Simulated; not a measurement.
# Sn2Cl6, r2SCAN: a self-consistent calculation at fixed positions

Program: an electronic-structure code (development build), plane waves with its own PAW datasets. The cell is a known structure type with other elements put in, then strained and with its atoms displaced. It was generated, and needn't be a real material.

## Input

Lengths are in Å, energies in eV and positions fractional. Keys for the starting density, mixing and convergence are left out.

```yaml
crystal:
  lattice:
    - [-0.09565, 5.071614, 5.125539]
    - [5.015068, -0.084816, 5.114705]
    - [4.888851, 4.934563, 0.041401]
  atoms:
    - { symbol: Sn, position: [0.997227, 0.982823, 0.997395] }
    - { symbol: Sn, position: [0.501164, 0.511067, 0.449695] }
    - { symbol: Cl, position: [0.749475, 0.274474, 0.274264] }
    - { symbol: Cl, position: [0.316465, 0.706623, 0.26585] }
    - { symbol: Cl, position: [0.275134, 0.747179, 0.697459] }
    - { symbol: Cl, position: [0.749185, 0.25332, 0.711256] }
    - { symbol: Cl, position: [0.329567, 0.240115, 0.72026] }
    - { symbol: Cl, position: [0.723747, 0.733209, 0.274764] }
kpoints:
  mp_grid: { grid: [3, 3, 3], shift: [0.0, 0.5, 0.5] }
magnetization:
  spin_polarized: false
scf:
  occupations: { method: fermi_dirac }
  lower_state_search: "off"
hamiltonian:
  pseudopotentials: { kind: paw }
  xc: r2scan
basis:
  ecutwfc: 500
```

## Result

- Free energy: -18581.4411 eV per cell, -2322.6801 eV per atom (its zero depends on the PAW datasets)
- Energy extrapolated to zero smearing: -18581.4411 eV per cell
- Valence electrons: 70
- k-points at the start of the run: 14
- Spin: not polarised

Electrons near each atom are the smooth valence density's integral over a sphere (radii in Å: Sn 1.40, Cl 1.28). The spheres may overlap, only waves up to 11 Å⁻¹ are summed, and the values aren't ionic charges.

| Atom | Electrons |
|---|---|
| Sn 1 | 11.90 |
| Sn 2 | 13.43 |
| Cl 3 | 6.47 |
| Cl 4 | 6.83 |
| Cl 5 | 6.30 |
| Cl 6 | 6.26 |
| Cl 7 | 6.31 |
| Cl 8 | 6.35 |

Long-wave Fourier components of the smooth valence density, as its integral over the cell times exp(-iG·r), in electrons:

| h k l | d, Å | Re | Im |
|---|---|---|---|
| 1 0 0 | 5.922 | -7.22 | 1.54 |
| 0 1 0 | 5.906 | -3.06 | 1.74 |
| 1 1 1 | 5.772 | -7.54 | -0.69 |
| 0 0 1 | 5.710 | -6.23 | -3.61 |
| 1 1 0 | 5.099 | 33.3 | -1.09 |
| 1 0 1 | 5.042 | 32.7 | 3.56 |
| 0 1 1 | 4.996 | 32.4 | 7.01 |
| 1 -1 0 | 3.630 | 9.96 | 0.46 |
| 2 1 1 | 3.604 | 11.4 | 5.94 |
| 1 2 1 | 3.580 | 9.75 | 5.73 |
| 0 1 -1 | 3.566 | 9.20 | -4.97 |
| 1 0 -1 | 3.557 | 10.5 | -2.51 |
| 1 1 2 | 3.473 | 9.67 | 5.05 |
| 2 0 1 | 3.086 | 1.61 | -2.50 |

This state isn't known to be the ground state.
